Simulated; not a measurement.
# Cs2Au2Te2, PBE: a self-consistent calculation at fixed positions

Program: an electronic-structure code (development build), plane waves with its own PAW datasets. The cell matches entry 1510107 of the Crystallography Open Database, at 0.982 times its volume per atom.

## Input

Lengths are in Å, energies in eV and positions fractional. Keys for the starting density, mixing and convergence are left out.

```yaml
crystal:
  lattice:
    - [6.17382, 0.0, 0.0]
    - [0.0, 5.295112, 0.0]
    - [0.0, 0.0, 7.129067]
  atoms:
    - { symbol: Cs, position: [0.25, 0.5, 0.7107] }
    - { symbol: Cs, position: [0.75, 0.5, 0.2893] }
    - { symbol: Au, position: [0.0, 0.0, 0.0] }
    - { symbol: Au, position: [0.5, 0.0, 0.0] }
    - { symbol: Te, position: [0.25, 0.0, 0.2907] }
    - { symbol: Te, position: [0.75, 0.0, 0.7093] }
kpoints:
  mp_grid: { grid: [3, 4, 3], shift: [0.0, 0.5, 0.5] }
magnetization:
  spin_polarized: false
scf:
  occupations: { method: fermi_dirac, width: 0.0289 }
  lower_state_search: "off"
hamiltonian:
  pseudopotentials: { kind: paw }
  xc: pbe
basis:
  ecutwfc: 420
```

## Result

- Free energy: -51604.3204 eV per cell, -8600.7201 eV per atom (its zero depends on the PAW datasets)
- Energy extrapolated to zero smearing: -51604.3204 eV per cell
- Valence electrons: 88
- k-points at the start of the run: 8
- Spin: not polarised

Electrons near each atom are the smooth valence density's integral over a sphere (radii in Å: Cs 1.40, Au 1.40, Te 1.40). The spheres may overlap, only waves up to 11 Å⁻¹ are summed, and the values aren't ionic charges.

| Atom | Electrons |
|---|---|
| Cs 1 | 6.69 |
| Cs 2 | 6.69 |
| Au 3 | 17.91 |
| Au 4 | 17.91 |
| Te 5 | 14.22 |
| Te 6 | 14.22 |

Long-wave Fourier components of the smooth valence density, as its integral over the cell times exp(-iG·r), in electrons:

| h k l | d, Å | Re | Im |
|---|---|---|---|
| 0 0 1 | 7.129 | 23.9 | 0.00 |
| 0 1 0 | 5.295 | 46.6 | 0.00 |
| 1 0 1 | 4.667 | -13.8 | 0.00 |
| 1 0 -1 | 4.667 | 13.8 | 0.00 |
| 0 1 1 | 4.251 | 25.9 | 0.00 |
| 0 1 -1 | 4.251 | 25.9 | 0.00 |
| 0 0 2 | 3.564 | 0.73 | 0.00 |
| 1 1 1 | 3.501 | -28.0 | 0.00 |
| 1 1 -1 | 3.501 | 28.0 | 0.00 |
| 1 -1 1 | 3.501 | -28.0 | 0.00 |
| 1 -1 -1 | 3.501 | 28.0 | 0.00 |
| 1 0 2 | 3.087 | 6.57 | 0.00 |
| 1 0 -2 | 3.087 | -6.57 | 0.00 |
| 2 0 0 | 3.087 | -1.62 | 0.00 |

This state isn't known to be the ground state.
